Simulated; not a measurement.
# Rb4Se6Ir2, a composed functional: a self-consistent calculation at fixed positions

Program: an electronic-structure code (development build), plane waves with its own PAW datasets. The cell is a known structure type with other elements put in, then strained and with its atoms displaced. It was generated, and needn't be a real material.

## Input

Lengths are in Å, energies in eV and positions fractional. Keys for the starting density, mixing and convergence are left out.

```yaml
crystal:
  lattice:
    - [-0.058228, 6.908866, 0.136584]
    - [7.13878, -3.511106, -0.200086]
    - [-1.204489, 3.307326, -7.832366]
  atoms:
    - { symbol: Rb, position: [0.789183, 0.469555, 0.801679] }
    - { symbol: Rb, position: [0.194832, 0.587938, 0.173704] }
    - { symbol: Se, position: [0.107721, 0.809919, 0.600925] }
    - { symbol: Se, position: [0.86769, 0.186537, 0.425929] }
    - { symbol: Ir, position: [0.106532, 0.049542, 0.820441] }
    - { symbol: Ir, position: [0.912413, 0.937346, 0.17889] }
    - { symbol: Se, position: [0.282308, 0.056063, 0.978522] }
    - { symbol: Se, position: [0.676298, 0.955896, 0.992211] }
    - { symbol: Rb, position: [0.543988, 0.780537, 0.633535] }
    - { symbol: Rb, position: [0.382769, 0.225872, 0.39679] }
    - { symbol: Se, position: [0.270032, 0.383312, 0.771066] }
    - { symbol: Se, position: [0.702709, 0.641209, 0.234201] }
kpoints:
  mp_grid: { grid: [3, 3, 3], shift: [0.5, 0.0, 0.0] }
magnetization:
  spin_polarized: false
scf:
  occupations: { method: fermi_dirac, width: 0.0564 }
  lower_state_search: "off"
hamiltonian:
  pseudopotentials: { kind: paw }
  xc: { exchange: slater, correlation: pbe }
basis:
  ecutwfc: 420
```

## Result

- Free energy: -67734.3759 eV per cell, -5644.5313 eV per atom (its zero depends on the PAW datasets)
- Energy extrapolated to zero smearing: -67734.3263 eV per cell
- Valence electrons: 166
- k-points at the start of the run: 14
- Spin: not polarised

Electrons near each atom are the smooth valence density's integral over a sphere (radii in Å: Rb 1.40, Se 1.40, Ir 1.40). The spheres may overlap, only waves up to 11 Å⁻¹ are summed, and the values aren't ionic charges.

| Atom | Electrons |
|---|---|
| Rb 1 | 7.45 |
| Rb 2 | 7.44 |
| Se 3 | 15.08 |
| Se 4 | 14.84 |
| Ir 5 | 16.25 |
| Ir 6 | 15.96 |
| Se 7 | 15.46 |
| Se 8 | 14.79 |
| Rb 9 | 7.48 |
| Rb 10 | 7.46 |
| Se 11 | 14.96 |
| Se 12 | 15.15 |

Long-wave Fourier components of the smooth valence density, as its integral over the cell times exp(-iG·r), in electrons:

| h k l | d, Å | Re | Im |
|---|---|---|---|
| 0 0 1 | 7.917 | 15.7 | 6.48 |
| 0 1 0 | 7.050 | 36.3 | 4.28 |
| 1 0 0 | 5.917 | 21.6 | -4.05 |
| 1 -1 1 | 5.861 | 24.3 | -3.53 |
| 1 -1 0 | 5.774 | 37.2 | -0.31 |
| 0 1 -1 | 5.640 | 8.82 | 1.69 |
| 1 0 1 | 5.563 | 30.1 | -2.01 |
| 0 1 1 | 4.956 | 30.6 | 3.46 |
| 1 0 -1 | 4.199 | -42.1 | -3.35 |
| 1 -1 2 | 4.078 | -36.6 | 6.10 |
| 1 -1 -1 | 3.991 | 7.35 | 1.40 |
| 0 0 2 | 3.958 | -10.8 | 2.04 |
| 1 -2 1 | 3.889 | 20.9 | -3.35 |
| 1 1 0 | 3.853 | 1.47 | -1.23 |

This state isn't known to be the ground state.
